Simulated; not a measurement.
# Cr2AlB2, PBEsol: a self-consistent calculation at fixed positions

Program: an electronic-structure code (development build), plane waves with its own PAW datasets. The cell is strained, with displaced atoms. It was generated, and needn't be a real material.

## Input

Lengths are in Å, energies in eV and positions fractional. Keys for the starting density, mixing and convergence are left out.

```yaml
crystal:
  lattice:
    - [2.964709, -0.037497, 0.048448]
    - [1.552893, -5.837161, -0.003312]
    - [-0.048946, -0.014788, -3.004899]
  atoms:
    - { symbol: Cr, position: [0.131131, 0.715598, 0.962405] }
    - { symbol: Cr, position: [0.837573, 0.299104, 0.023978] }
    - { symbol: Al, position: [0.445413, 0.011012, 0.48165] }
    - { symbol: B, position: [0.34045, 0.411333, 0.493848] }
    - { symbol: B, position: [0.753601, 0.592475, 0.435658] }
kpoints:
  mp_grid: { grid: [6, 3, 6], shift: [0.0, 0.0, 0.5] }
magnetization:
  spin_polarized: false
scf:
  occupations: { method: fermi_dirac }
  lower_state_search: "off"
hamiltonian:
  pseudopotentials: { kind: paw }
  xc: pbesol
basis:
  ecutwfc: 420
```

## Result

- Free energy: -7529.8179 eV per cell, -1505.9636 eV per atom (its zero depends on the PAW datasets)
- Energy extrapolated to zero smearing: -7529.7635 eV per cell
- Valence electrons: 37
- k-points at the start of the run: 54
- Spin: not polarised

Electrons near each atom are the smooth valence density's integral over a sphere (radii in Å: Cr 1.40, Al 1.40, B 1.15). The spheres may overlap, only waves up to 11 Å⁻¹ are summed, and the values aren't ionic charges.

| Atom | Electrons |
|---|---|
| Cr 1 | 13.86 |
| Cr 2 | 13.99 |
| Al 3 | 2.37 |
| B 4 | 3.27 |
| B 5 | 3.25 |

Long-wave Fourier components of the smooth valence density, as its integral over the cell times exp(-iG·r), in electrons:

| h k l | d, Å | Re | Im |
|---|---|---|---|
| 0 1 0 | 5.817 | -8.58 | 0.21 |
| 0 0 1 | 3.004 | 15.3 | 0.08 |
| 0 2 0 | 2.908 | -14.3 | 1.39 |
| 1 1 0 | 2.889 | 10.1 | 0.70 |
| 1 0 0 | 2.854 | 9.86 | 1.16 |
| 0 1 1 | 2.680 | -5.88 | 0.48 |
| 0 1 -1 | 2.658 | 0.17 | -0.24 |
| 1 2 0 | 2.383 | -13.2 | -0.60 |
| 1 -1 0 | 2.326 | -12.8 | -2.47 |
| 1 1 -1 | 2.113 | 10.9 | -0.24 |
| 1 0 -1 | 2.105 | 6.01 | 0.28 |
| 0 2 1 | 2.100 | -10.9 | 0.37 |
| 0 2 -1 | 2.079 | -12.9 | 1.77 |
| 1 1 1 | 2.052 | 5.97 | 0.50 |

This state isn't known to be the ground state.
